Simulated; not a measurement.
# Ni4CeTe, PBE: a self-consistent calculation at fixed positions

Program: an electronic-structure code (development build), plane waves with its own PAW datasets. The cell is a crystal's, with a point defect. It was generated, and needn't be a real material.

## Input

Lengths are in Å, energies in eV and positions fractional. Keys for the starting density, mixing and convergence are left out.

```yaml
crystal:
  lattice:
    - [0.010399, 3.606176, 3.609336]
    - [3.600047, -0.000517, 3.620253]
    - [3.624929, 3.641975, -0.0254]
  atoms:
    - { symbol: Ni, position: [0.586752, 0.656967, 0.593674] }
    - { symbol: Ni, position: [0.189051, 0.586826, 0.602623] }
    - { symbol: Ni, position: [0.602801, 0.595953, 0.16811] }
    - { symbol: Ni, position: [0.613715, 0.135365, 0.634589] }
    - { symbol: Ce, position: [0.221039, 0.252937, 0.323245] }
    - { symbol: Te, position: [0.952087, 0.971754, 0.050518] }
kpoints:
  mp_grid: { grid: [4, 4, 4], shift: [0.0, 0.0, 0.0] }
magnetization:
  spin_polarized: false
scf:
  occupations: { method: fermi_dirac }
  lower_state_search: "off"
hamiltonian:
  pseudopotentials: { kind: paw }
  xc: pbe
basis:
  ecutwfc: 420
```

## Result

- Free energy: -36915.0016 eV per cell, -6152.5003 eV per atom (its zero depends on the PAW datasets)
- Energy extrapolated to zero smearing: -36914.8830 eV per cell
- Valence electrons: 100
- k-points at the start of the run: 36
- Spin: not polarised

Electrons near each atom are the smooth valence density's integral over a sphere (radii in Å: Ni 1.38, Ce 1.40, Te 1.40). The spheres may overlap, only waves up to 11 Å⁻¹ are summed, and the values aren't ionic charges.

| Atom | Electrons |
|---|---|
| Ni 1 | 17.84 |
| Ni 2 | 17.95 |
| Ni 3 | 17.79 |
| Ni 4 | 17.74 |
| Ce 5 | 9.58 |
| Te 6 | 14.17 |

Long-wave Fourier components of the smooth valence density, as its integral over the cell times exp(-iG·r), in electrons:

| h k l | d, Å | Re | Im |
|---|---|---|---|
| 0 0 1 | 4.213 | -19.9 | 5.86 |
| 0 1 0 | 4.174 | -12.8 | 13.0 |
| 1 1 1 | 4.174 | -11.2 | -10.6 |
| 1 0 0 | 4.158 | -19.0 | 9.60 |
| 1 1 0 | 3.627 | 11.2 | 4.59 |
| 1 0 1 | 3.624 | 17.2 | 2.27 |
| 0 1 1 | 3.607 | 14.0 | 2.20 |
| 0 1 -1 | 2.577 | 10.4 | -3.82 |
| 1 1 2 | 2.569 | 11.7 | -6.02 |
| 1 0 -1 | 2.563 | 12.0 | 10.3 |
| 1 2 1 | 2.553 | 10.1 | 8.29 |
| 2 1 1 | 2.551 | 12.7 | 5.18 |
| 1 -1 0 | 2.544 | 12.5 | 12.2 |
| 1 0 2 | 2.197 | 19.4 | 15.3 |

This state isn't known to be the ground state.
